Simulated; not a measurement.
# Au2Pd, r2SCAN: a self-consistent calculation at fixed positions

Program: an electronic-structure code (development build), plane waves with its own PAW datasets. The cell is a known structure type with other elements put in, at an estimated volume. It was generated, and needn't be a real material.

## Input

Lengths are in Å, energies in eV and positions fractional. Keys for the starting density, mixing and convergence are left out.

```yaml
crystal:
  lattice:
    - [4.53306597, 0.0, 0.0]
    - [-2.26653349, 3.9257534, 0.0]
    - [0.0, 0.0, 2.9632682]
  atoms:
    - { symbol: Au, position: [0.3333, 0.6667, 0.45] }
    - { symbol: Au, position: [0.6667, 0.3333, 0.55] }
    - { symbol: Pd, position: [0.0, 0.0, 0.0] }
kpoints:
  mp_grid: { grid: [5, 5, 6], shift: [0.0, 0.0, 0.0] }
magnetization:
  spin_polarized: false
scf:
  occupations: { method: fermi_dirac }
  lower_state_search: "off"
hamiltonian:
  pseudopotentials: { kind: paw }
  xc: r2scan
basis:
  ecutwfc: 500
```

## Result

- Free energy: -33312.6921 eV per cell, -11104.2307 eV per atom (its zero depends on the PAW datasets)
- Energy extrapolated to zero smearing: -33312.6777 eV per cell
- Valence electrons: 56
- k-points at the start of the run: 48
- Spin: not polarised

Electrons near each atom are the smooth valence density's integral over a sphere (radii in Å: Au 1.40, Pd 1.40). The spheres may overlap, only waves up to 11 Å⁻¹ are summed, and the values aren't ionic charges.

| Atom | Electrons |
|---|---|
| Au 1 | 17.92 |
| Au 2 | 17.92 |
| Pd 3 | 17.14 |

Long-wave Fourier components of the smooth valence density, as its integral over the cell times exp(-iG·r), in electrons:

| h k l | d, Å | Re | Im |
|---|---|---|---|
| 1 0 0 | 3.926 | -0.32 | 0.00 |
| 0 1 0 | 3.926 | -0.32 | 0.00 |
| 1 -1 0 | 3.926 | -0.33 | 0.00 |
| 0 0 1 | 2.963 | -10.5 | 0.00 |
| 0 1 1 | 2.365 | 22.8 | 0.00 |
| 0 1 -1 | 2.365 | 13.1 | 0.00 |
| 1 0 1 | 2.365 | 13.1 | 0.00 |
| 1 0 -1 | 2.365 | 22.8 | 0.00 |
| 1 -1 1 | 2.365 | 22.8 | 0.00 |
| 1 -1 -1 | 2.365 | 13.1 | 0.00 |
| 1 1 0 | 2.267 | 26.0 | 0.00 |
| 2 -1 0 | 2.267 | 26.0 | 0.00 |
| 1 -2 0 | 2.267 | 26.0 | 0.00 |
| 2 0 0 | 1.963 | 0.40 | 0.00 |

This state isn't known to be the ground state.
